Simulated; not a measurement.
# TbAl2Ge2, PBE: a self-consistent calculation at fixed positions

Program: an electronic-structure code (development build), plane waves with its own PAW datasets. The cell is strained, with displaced atoms. It was generated, and needn't be a real material.

## Input

Lengths are in Å, energies in eV and positions fractional. Keys for the starting density, mixing and convergence are left out.

```yaml
crystal:
  lattice:
    - [4.290212, 0.040986, -0.086021]
    - [-2.109611, 3.612781, 0.063471]
    - [-0.135202, 0.037133, 6.710367]
  atoms:
    - { symbol: Tb, position: [0.987534, 0.001305, 0.986031] }
    - { symbol: Al, position: [0.337784, 0.631026, 0.633131] }
    - { symbol: Al, position: [0.669487, 0.340888, 0.360526] }
    - { symbol: Ge, position: [0.319472, 0.668063, 0.253562] }
    - { symbol: Ge, position: [0.664092, 0.322203, 0.751002] }
kpoints:
  mp_grid: { grid: [5, 5, 3], shift: [0.0, 0.5, 0.5] }
magnetization:
  spin_polarized: true
scf:
  occupations: { method: fermi_dirac }
hamiltonian:
  pseudopotentials: { kind: paw }
  xc: pbe
basis:
  ecutwfc: 420
```

## Result

- Free energy: -19610.7397 eV per cell, -3922.1479 eV per atom (its zero depends on the PAW datasets)
- Energy extrapolated to zero smearing: -19610.6254 eV per cell
- Valence electrons: 53
- k-points at the start of the run: 38
- Spin: collinear
- Total spin moment of the cell: about 5.7 μB

Electrons near each atom are the smooth valence density's integral over a sphere (radii in Å: Tb 1.40, Al 1.40, Ge 1.40). The spheres may overlap, only waves up to 11 Å⁻¹ are summed, and the values aren't ionic charges. The spin moments are the program's own, from other spheres that don't overlap.

| Atom | Electrons | Spin moment, μB |
|---|---|---|
| Tb 1 | 16.80 | 5.70 |
| Al 2 | 2.16 | -0.01 |
| Al 3 | 2.14 | -0.01 |
| Ge 4 | 13.22 | -0.01 |
| Ge 5 | 13.25 | -0.01 |

Long-wave Fourier components of the smooth valence density, as the integral over the cell of the density times exp(-iG·r), in electrons:

| h k l | d, Å | Re | Im |
|---|---|---|---|
| 0 0 1 | 6.706 | 13.7 | 1.43 |
| 1 0 0 | 3.724 | 2.14 | 0.54 |
| 1 -1 0 | 3.661 | 0.32 | 0.97 |
| 0 1 0 | 3.633 | 2.00 | -0.52 |
| 0 0 2 | 3.353 | -8.56 | 2.79 |
| 1 0 -1 | 3.297 | 30.1 | 1.11 |
| 1 -1 -1 | 3.269 | -3.22 | -0.78 |
| 1 0 1 | 3.216 | -4.56 | 1.35 |
| 0 1 1 | 3.210 | 29.8 | 1.22 |
| 0 1 -1 | 3.179 | -4.52 | -1.88 |
| 1 -1 1 | 3.160 | 27.8 | 2.26 |
| 1 0 -2 | 2.529 | 18.1 | -0.37 |
| 1 -1 -2 | 2.524 | 19.7 | -0.34 |
| 0 1 2 | 2.478 | 17.5 | 1.69 |

This state isn't known to be the ground state. An open f shell has many self-consistent states, and a run often ends in a higher one.
